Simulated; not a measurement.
# Fe2O6La2, PBE +U: a self-consistent calculation at fixed positions

Program: an electronic-structure code (development build), plane waves with its own PAW datasets. The cell is a known structure type with other elements put in, at an estimated volume. It was generated, and needn't be a real material.

## Input

Lengths are in Å, energies in eV and positions fractional. Keys for the starting density, mixing and convergence are left out.

```yaml
crystal:
  lattice:
    - [3.93487902, 0.0, 0.0]
    - [0.0, 3.93487902, 0.0]
    - [0.0, 0.0, 7.86975804]
  atoms:
    - { symbol: Fe, position: [0.0, 0.0, 0.0], spin: 4.0 }
    - { symbol: Fe, position: [0.0, 0.0, 0.5], spin: 1.0 }
    - { symbol: O, position: [0.5, 0.0, 0.0], spin: 0.6 }
    - { symbol: O, position: [0.5, 0.0, 0.5], spin: 0.6 }
    - { symbol: O, position: [0.0, 0.5, 0.0], spin: 0.6 }
    - { symbol: O, position: [0.0, 0.5, 0.5], spin: 0.6 }
    - { symbol: O, position: [0.0, 0.0, 0.25], spin: 0.6 }
    - { symbol: O, position: [0.0, 0.0, 0.75], spin: 0.6 }
    - { symbol: La, position: [0.5, 0.5, 0.25], spin: 0.6 }
    - { symbol: La, position: [0.5, 0.5, 0.75], spin: 0.6 }
kpoints:
  mp_grid: { grid: [5, 5, 3], shift: [0.5, 0.5, 0.5] }
magnetization:
  spin_polarized: true
scf:
  occupations: { method: fermi_dirac, width: 0.0587 }
hamiltonian:
  pseudopotentials: { kind: paw }
  xc: pbe
  hubbard:
    projectors: all-electron-ortho-atomic
    sites: [{ species: Fe, l: d, u_eff: 5.42 }]
basis:
  ecutwfc: 420
```

## Result

- Free energy: -24869.3333 eV per cell, -2486.9333 eV per atom (its zero depends on the PAW datasets)
- Valence electrons: 90
- Spin: collinear
- Total spin moment of the cell: about 0.0 μB

Electrons near each atom are the smooth valence density's integral over a sphere (radii in Å: Fe 1.40, O 0.95, La 1.40). The spheres may overlap, only waves up to 11 Å⁻¹ are summed, and the values aren't ionic charges. The spin moments are the program's own, from other spheres that don't overlap.

| Atom | Electrons | Spin moment, μB |
|---|---|---|
| Fe 1 | 16.22 | -3.93 |
| Fe 2 | 16.22 | 3.93 |
| O 3 | 5.73 | -0.17 |
| O 4 | 5.73 | 0.17 |
| O 5 | 5.73 | -0.17 |
| O 6 | 5.73 | 0.17 |
| O 7 | 5.72 | 0.00 |
| O 8 | 5.72 | 0.00 |
| La 9 | 8.07 | 0.00 |
| La 10 | 8.07 | 0.00 |

Long-wave Fourier components of the smooth valence density, as the integral over the cell of the density times exp(-iG·r), in electrons:

| h k l | d, Å | Re | Im |
|---|---|---|---|
| 0 0 2 | 3.935 | 24.1 | 0.00 |
| 0 1 0 | 3.935 | 24.0 | 0.00 |
| 1 0 0 | 3.935 | 24.0 | 0.00 |
| 0 1 2 | 2.782 | 19.7 | 0.00 |
| 0 1 -2 | 2.782 | 19.7 | 0.00 |
| 1 0 2 | 2.782 | 19.7 | 0.00 |
| 1 0 -2 | 2.782 | 19.7 | 0.00 |
| 1 1 0 | 2.782 | 19.7 | 0.00 |
| 1 -1 0 | 2.782 | 19.7 | 0.00 |
| 1 1 2 | 2.272 | -7.24 | 0.00 |
| 1 1 -2 | 2.272 | -7.24 | 0.00 |
| 1 -1 2 | 2.272 | -7.24 | 0.00 |
| 1 -1 -2 | 2.272 | -7.24 | 0.00 |
| 0 0 4 | 1.967 | 36.8 | 0.00 |

This state isn't known to be the ground state.
